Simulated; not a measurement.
# C4La2B4, a composed functional: a self-consistent calculation at fixed positions

Program: an electronic-structure code (development build), plane waves with its own PAW datasets. The cell matches entry 2107218 of the Crystallography Open Database, at 0.970 times its volume per atom.

## Input

Lengths are in Å, energies in eV and positions fractional. Keys for the starting density, mixing and convergence are left out.

```yaml
crystal:
  lattice:
    - [3.783673, 0.0, 0.0]
    - [0.0, 3.783673, 0.0]
    - [0.0, 0.0, 7.844652]
  atoms:
    - { symbol: C, position: [0.173, 0.5, 0.25] }
    - { symbol: C, position: [0.5, 0.827, 0.75] }
    - { symbol: C, position: [0.827, 0.5, 0.25] }
    - { symbol: C, position: [0.5, 0.173, 0.75] }
    - { symbol: La, position: [0.0, 0.0, 0.0] }
    - { symbol: La, position: [0.0, 0.0, 0.5] }
    - { symbol: B, position: [0.5, 0.226, 0.25] }
    - { symbol: B, position: [0.226, 0.5, 0.75] }
    - { symbol: B, position: [0.5, 0.774, 0.25] }
    - { symbol: B, position: [0.774, 0.5, 0.75] }
kpoints:
  mp_grid: { grid: [3, 3, 2], shift: [0, 0, 0] }
magnetization:
  spin_polarized: false
scf:
  occupations: { method: fermi_dirac }
hamiltonian:
  pseudopotentials: { kind: paw }
  xc:
    exchange: pbe
    correlation: pbe
    exx: [{ coeff: 0.377, omega: 0.456 }, { coeff: 0.092 }]
basis:
  ecutwfc: 420
```

## Result

The hybrid ran on the mesh above. Its free energy and density were then corrected to a 5×5×3 mesh, by adding the change that a PBE run showed between the two meshes.

- Free energy: -14143.6385 eV per cell, -1414.3639 eV per atom (its zero depends on the PAW datasets)
- Valence electrons: 50
- k-points at the start of the run: 6
- Spin: not polarised

Electrons near each atom are the smooth valence density's integral over a sphere (radii in Å: C 1.06, La 1.40, B 1.15). The spheres may overlap, only waves up to 11 Å⁻¹ are summed, and the values aren't ionic charges.

| Atom | Electrons |
|---|---|
| C 1 | 4.65 |
| C 2 | 4.65 |
| C 3 | 4.65 |
| C 4 | 4.65 |
| La 5 | 8.29 |
| La 6 | 8.29 |
| B 7 | 3.58 |
| B 8 | 3.58 |
| B 9 | 3.58 |
| B 10 | 3.58 |

Long-wave Fourier components of the smooth valence density, as its integral over the cell times exp(-iG·r), in electrons:

| h k l | d, Å | Re | Im |
|---|---|---|---|
| 0 0 2 | 3.922 | -7.83 | 0.00 |
| 0 1 0 | 3.784 | 4.94 | 0.00 |
| 1 0 0 | 3.784 | 4.94 | 0.00 |
| 0 1 1 | 3.408 | 0.00 | 3.76 |
| 0 1 -1 | 3.408 | 0.00 | -3.76 |
| 1 0 1 | 3.408 | 0.00 | -3.76 |
| 1 0 -1 | 3.408 | 0.00 | 3.76 |
| 0 1 2 | 2.723 | 10.9 | 0.00 |
| 0 1 -2 | 2.723 | 10.9 | 0.00 |
| 1 0 2 | 2.723 | 10.9 | 0.00 |
| 1 0 -2 | 2.723 | 10.9 | 0.00 |
| 1 1 0 | 2.675 | 1.49 | 0.00 |
| 1 -1 0 | 2.675 | 1.49 | 0.00 |
| 1 1 2 | 2.210 | 7.46 | 0.00 |

This state isn't known to be the ground state.
